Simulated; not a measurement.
# CuPd3Ge4, a composed functional: a self-consistent calculation at fixed positions

Program: an electronic-structure code (development build), plane waves with its own PAW datasets. The cell is a crystal's, with a point defect. It was generated, and needn't be a real material.

## Input

Lengths are in Å, energies in eV and positions fractional. Keys for the starting density, mixing and convergence are left out.

```yaml
crystal:
  lattice:
    - [6.198435, 0.002406, -0.130061]
    - [0.002197, 5.575018, 0.007643]
    - [-0.0717, 0.004615, 3.376232]
  atoms:
    - { symbol: Cu, position: [0.199804, 0.944842, 0.242839] }
    - { symbol: Pd, position: [0.815027, 0.954959, 0.653636] }
    - { symbol: Pd, position: [0.704706, 0.565952, 0.744161] }
    - { symbol: Pd, position: [0.303979, 0.514123, 0.222287] }
    - { symbol: Ge, position: [0.538361, 0.18939, 0.325829] }
    - { symbol: Ge, position: [0.405094, 0.8462, 0.780855] }
    - { symbol: Ge, position: [0.074205, 0.34523, 0.76556] }
    - { symbol: Ge, position: [0.933834, 0.728371, 0.243086] }
kpoints:
  mp_grid: { grid: [3, 3, 5], shift: [0.5, 0.0, 0.0] }
magnetization:
  spin_polarized: false
scf:
  occupations: { method: cold, width: 0.0266 }
  lower_state_search: "off"
hamiltonian:
  pseudopotentials: { kind: paw }
  xc: { exchange: b88, correlation: lda }
basis:
  ecutwfc: 420
```

## Result

- Free energy: -45150.3280 eV per cell, -5643.7910 eV per atom (its zero depends on the PAW datasets)
- Energy extrapolated to zero smearing: -45150.3278 eV per cell
- Valence electrons: 129
- k-points at the start of the run: 23
- Spin: not polarised

Electrons near each atom are the smooth valence density's integral over a sphere (radii in Å: Cu 1.40, Pd 1.40, Ge 1.40). The spheres may overlap, only waves up to 11 Å⁻¹ are summed, and the values aren't ionic charges.

| Atom | Electrons |
|---|---|
| Cu 1 | 19.50 |
| Pd 2 | 18.11 |
| Pd 3 | 17.83 |
| Pd 4 | 17.83 |
| Ge 5 | 13.23 |
| Ge 6 | 13.61 |
| Ge 7 | 13.14 |
| Ge 8 | 14.34 |

Long-wave Fourier components of the smooth valence density, as its integral over the cell times exp(-iG·r), in electrons:

| h k l | d, Å | Re | Im |
|---|---|---|---|
| 1 0 0 | 6.194 | 2.13 | -6.39 |
| 0 1 0 | 5.575 | 4.42 | 18.8 |
| 1 1 0 | 4.146 | -1.54 | 4.04 |
| 1 -1 0 | 4.142 | 5.78 | -7.29 |
| 0 0 1 | 3.374 | -6.12 | -3.79 |
| 2 0 0 | 3.097 | -14.7 | 5.11 |
| 1 0 -1 | 3.017 | 30.2 | -11.6 |
| 1 0 1 | 2.912 | -27.4 | -11.2 |
| 0 1 1 | 2.890 | -8.01 | -2.05 |
| 0 1 -1 | 2.883 | -8.76 | 9.24 |
| 0 2 0 | 2.788 | 16.0 | 13.4 |
| 2 1 0 | 2.708 | -21.2 | -8.51 |
| 2 -1 0 | 2.706 | 21.3 | 18.2 |
| 1 -1 -1 | 2.656 | 26.7 | -1.65 |

This state isn't known to be the ground state.
